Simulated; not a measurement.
# Nb2Ni4S8Na2, r2SCAN: a self-consistent calculation at fixed positions

Program: an electronic-structure code (development build), plane waves with its own PAW datasets. The cell is a known structure type with other elements put in, then strained and with its atoms displaced. It was generated, and needn't be a real material.

## Input

Lengths are in Å, energies in eV and positions fractional. Keys for the starting density, mixing and convergence are left out.

```yaml
crystal:
  lattice:
    - [-7.379996, 0.033873, -0.210749]
    - [0.156754, 0.164137, 5.488211]
    - [0.036516, 9.362895, 3.016818]
  atoms:
    - { symbol: Nb, position: [0.749869, 0.862441, 0.751052] }
    - { symbol: Nb, position: [0.23926, 0.623788, 0.214459] }
    - { symbol: Ni, position: [0.749783, 0.355727, 0.79935] }
    - { symbol: Ni, position: [0.26578, 0.152661, 0.204852] }
    - { symbol: Ni, position: [0.49135, 0.723317, 0.010617] }
    - { symbol: Ni, position: [0.000398, 0.745465, 0.003568] }
    - { symbol: S, position: [0.73828, 0.993701, 0.988916] }
    - { symbol: S, position: [0.244578, 0.973773, 0.016006] }
    - { symbol: S, position: [0.508445, 0.625765, 0.79305] }
    - { symbol: S, position: [0.50592, 0.408073, 0.210967] }
    - { symbol: S, position: [0.019991, 0.611763, 0.7887] }
    - { symbol: S, position: [0.99963, 0.402227, 0.207303] }
    - { symbol: S, position: [0.73713, 0.206136, 0.576141] }
    - { symbol: S, position: [0.253251, 0.780467, 0.423093] }
    - { symbol: Na, position: [0.740732, 0.823978, 0.36656] }
    - { symbol: Na, position: [0.243913, 0.184185, 0.640459] }
kpoints:
  mp_grid: { grid: [3, 4, 2], shift: [0.0, 0.5, 0.5] }
magnetization:
  spin_polarized: false
scf:
  occupations: { method: gaussian, width: 0.1087 }
  lower_state_search: "off"
hamiltonian:
  pseudopotentials: { kind: paw }
  xc: r2scan
basis:
  ecutwfc: 500
```

## Result

- Free energy: -42742.4348 eV per cell, -2671.4022 eV per atom (its zero depends on the PAW datasets)
- Energy extrapolated to zero smearing: -42742.3953 eV per cell
- Valence electrons: 164
- k-points at the start of the run: 12
- Spin: not polarised

Electrons near each atom are the smooth valence density's integral over a sphere (radii in Å: Nb 1.40, Ni 1.38, S 1.32, Na 1.40). The spheres may overlap, only waves up to 11 Å⁻¹ are summed, and the values aren't ionic charges.

| Atom | Electrons |
|---|---|
| Nb 1 | 11.90 |
| Nb 2 | 11.95 |
| Ni 3 | 17.67 |
| Ni 4 | 17.69 |
| Ni 5 | 17.89 |
| Ni 6 | 17.82 |
| S 7 | 5.38 |
| S 8 | 5.63 |
| S 9 | 5.63 |
| S 10 | 5.54 |
| S 11 | 5.31 |
| S 12 | 5.65 |
| S 13 | 5.56 |
| S 14 | 5.26 |
| Na 15 | 8.06 |
| Na 16 | 8.06 |

Long-wave Fourier components of the smooth valence density, as its integral over the cell times exp(-iG·r), in electrons:

| h k l | d, Å | Re | Im |
|---|---|---|---|
| 0 0 1 | 9.268 | 43.3 | -1.35 |
| 1 0 0 | 7.371 | -1.84 | -1.12 |
| 1 0 1 | 5.802 | -45.2 | -0.94 |
| 1 0 -1 | 5.736 | 45.3 | -5.04 |
| 0 1 1 | 5.337 | -2.17 | 23.3 |
| 0 1 0 | 5.167 | -1.13 | 22.8 |
| 0 0 2 | 4.634 | -16.7 | -6.28 |
| 1 -1 -1 | 4.435 | -5.83 | 4.04 |
| 1 -1 0 | 4.350 | 4.91 | -6.14 |
| 0 1 2 | 4.224 | -2.61 | 32.2 |
| 1 1 1 | 4.219 | 11.1 | 7.51 |
| 1 1 0 | 4.121 | -4.49 | -4.05 |
| 0 1 -1 | 3.981 | -10.4 | 29.9 |
| 1 0 2 | 3.944 | -29.4 | 0.43 |

This state isn't known to be the ground state.
